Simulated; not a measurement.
# W2O8Pb2N, r2SCAN: a self-consistent calculation at fixed positions

Program: an electronic-structure code (development build), plane waves with its own PAW datasets. The cell is a crystal's, with a point defect. It was generated, and needn't be a real material.

## Input

Lengths are in Å, energies in eV and positions fractional. Keys for the starting density, mixing and convergence are left out.

```yaml
crystal:
  lattice:
    - [0.019086, 5.516545, -0.107082]
    - [5.670606, 0.019086, -0.093094]
    - [2.947419, 2.8858, -5.924039]
  atoms:
    - { symbol: W, position: [0.376317, 0.124146, 0.748836] }
    - { symbol: W, position: [0.622713, 0.871882, 0.251383] }
    - { symbol: O, position: [0.788896, 0.6073, 0.225599] }
    - { symbol: O, position: [0.114683, 0.98889, 0.721177] }
    - { symbol: O, position: [0.490288, 0.169755, 0.220879] }
    - { symbol: O, position: [0.668938, 0.290412, 0.722556] }
    - { symbol: O, position: [0.210289, 0.388291, 0.777047] }
    - { symbol: O, position: [0.886049, 0.016937, 0.281082] }
    - { symbol: O, position: [0.50868, 0.834289, 0.776776] }
    - { symbol: O, position: [0.327812, 0.712829, 0.276851] }
    - { symbol: Pb, position: [0.880195, 0.629525, 0.74891] }
    - { symbol: Pb, position: [0.129612, 0.377984, 0.243098] }
    - { symbol: "N", position: [0.11493, 0.859422, 0.197393] }
kpoints:
  mp_grid: { grid: [4, 4, 3], shift: [0.0, 0.0, 0.0] }
magnetization:
  spin_polarized: false
scf:
  occupations: { method: fermi_dirac }
  lower_state_search: "off"
hamiltonian:
  pseudopotentials: { kind: paw }
  xc: r2scan
basis:
  ecutwfc: 500
```

## Result

- Free energy: -49556.9302 eV per cell, -3812.0716 eV per atom (its zero depends on the PAW datasets)
- Energy extrapolated to zero smearing: -49556.8415 eV per cell
- Valence electrons: 109
- k-points at the start of the run: 26
- Spin: not polarised

Electrons near each atom are the smooth valence density's integral over a sphere (radii in Å: W 1.40, O 0.95, Pb 1.40, N 1.02). The spheres may overlap, only waves up to 11 Å⁻¹ are summed, and the values aren't ionic charges.

| Atom | Electrons |
|---|---|
| W 1 | 14.17 |
| W 2 | 14.03 |
| O 3 | 5.77 |
| O 4 | 5.83 |
| O 5 | 5.79 |
| O 6 | 5.80 |
| O 7 | 5.80 |
| O 8 | 5.83 |
| O 9 | 5.83 |
| O 10 | 5.88 |
| Pb 11 | 11.87 |
| Pb 12 | 11.92 |
| N 13 | 4.70 |

Long-wave Fourier components of the smooth valence density, as its integral over the cell times exp(-iG·r), in electrons:

| h k l | d, Å | Re | Im |
|---|---|---|---|
| 0 0 1 | 5.818 | 1.53 | -3.75 |
| 0 1 1 | 5.165 | 8.47 | -1.20 |
| 1 0 1 | 5.060 | 3.82 | -4.00 |
| 0 1 0 | 5.029 | 7.60 | 3.34 |
| 1 0 0 | 4.908 | -2.08 | -3.37 |
| 1 1 1 | 3.963 | 1.53 | -3.10 |
| 1 -1 0 | 3.941 | -0.80 | -3.97 |
| 1 1 2 | 3.358 | 26.3 | -2.28 |
| 1 -1 1 | 3.270 | 24.4 | -0.74 |
| 1 -1 -1 | 3.256 | -24.6 | -0.92 |
| 0 1 2 | 3.253 | -7.83 | -2.89 |
| 1 0 2 | 3.233 | 3.39 | 0.21 |
| 1 1 0 | 3.199 | -24.0 | 0.81 |
| 0 1 -1 | 3.152 | -9.10 | 1.72 |

This state isn't known to be the ground state.
